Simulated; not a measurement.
# S8B4Ba2, r2SCAN: a self-consistent calculation at fixed positions

Program: an electronic-structure code (development build), plane waves with its own PAW datasets. The cell is strained, with displaced atoms. It was generated, and needn't be a real material.

## Input

Lengths are in Å, energies in eV and positions fractional. Keys for the starting density, mixing and convergence are left out.

```yaml
crystal:
  lattice:
    - [6.645495, -0.011017, 0.014537]
    - [3.335759, -7.813872, -0.0569]
    - [2.144697, -0.049611, -5.664633]
  atoms:
    - { symbol: S, position: [0.276153, 0.006287, 0.754712] }
    - { symbol: S, position: [0.323735, 0.944179, 0.238566] }
    - { symbol: B, position: [0.871361, 0.722006, 0.651538] }
    - { symbol: B, position: [0.618758, 0.276832, 0.158191] }
    - { symbol: B, position: [0.462344, 0.035698, 0.951195] }
    - { symbol: B, position: [0.475136, 0.944028, 0.444088] }
    - { symbol: S, position: [0.395013, 0.258763, 0.961873] }
    - { symbol: S, position: [0.69387, 0.731573, 0.423381] }
    - { symbol: Ba, position: [0.905973, 0.321044, 0.572748] }
    - { symbol: Ba, position: [0.22072, 0.689122, 0.009225] }
    - { symbol: S, position: [0.663387, 0.101766, 0.351918] }
    - { symbol: S, position: [0.827964, 0.895325, 0.834182] }
    - { symbol: S, position: [0.133325, 0.557688, 0.556304] }
    - { symbol: S, position: [0.668322, 0.461571, 0.069755] }
kpoints:
  mp_grid: { grid: [3, 3, 3], shift: [0.5, 0.0, 0.0] }
magnetization:
  spin_polarized: false
scf:
  occupations: { method: fermi_dirac, width: 0.0868 }
  lower_state_search: "off"
hamiltonian:
  pseudopotentials: { kind: paw }
  xc: r2scan
basis:
  ecutwfc: 500
```

## Result

- Free energy: -19814.7970 eV per cell, -1415.3426 eV per atom (its zero depends on the PAW datasets)
- Energy extrapolated to zero smearing: -19814.7970 eV per cell
- Valence electrons: 80
- k-points at the start of the run: 14
- Spin: not polarised

Electrons near each atom are the smooth valence density's integral over a sphere (radii in Å: S 1.32, B 1.15, Ba 1.40). The spheres may overlap, only waves up to 11 Å⁻¹ are summed, and the values aren't ionic charges.

| Atom | Electrons |
|---|---|
| S 1 | 5.57 |
| S 2 | 5.70 |
| B 3 | 3.16 |
| B 4 | 3.23 |
| B 5 | 3.14 |
| B 6 | 3.36 |
| S 7 | 5.56 |
| S 8 | 5.58 |
| Ba 9 | 7.33 |
| Ba 10 | 7.37 |
| S 11 | 5.61 |
| S 12 | 5.52 |
| S 13 | 5.65 |
| S 14 | 5.65 |

Long-wave Fourier components of the smooth valence density, as the integral over the cell of the density times exp(-iG·r), in electrons:

| h k l | d, Å | Re | Im |
|---|---|---|---|
| 0 1 0 | 7.808 | 5.22 | 2.82 |
| 1 0 0 | 5.784 | -5.31 | 0.76 |
| 1 1 0 | 5.773 | -4.84 | 1.29 |
| 0 0 1 | 5.669 | 0.98 | 1.36 |
| 1 1 1 | 4.952 | 8.59 | 2.66 |
| 1 0 1 | 4.914 | -6.25 | 1.65 |
| 0 1 1 | 4.623 | -0.39 | -0.52 |
| 0 1 -1 | 4.552 | 1.30 | -0.35 |
| 1 -1 0 | 3.997 | -12.2 | -7.19 |
| 1 2 0 | 3.987 | -9.89 | -4.65 |
| 0 2 0 | 3.904 | 0.13 | 1.75 |
| 1 2 1 | 3.702 | -4.54 | 4.19 |
| 1 -1 1 | 3.655 | 3.64 | -5.42 |
| 1 0 -1 | 3.522 | -10.0 | -15.6 |

This state isn't known to be the ground state.
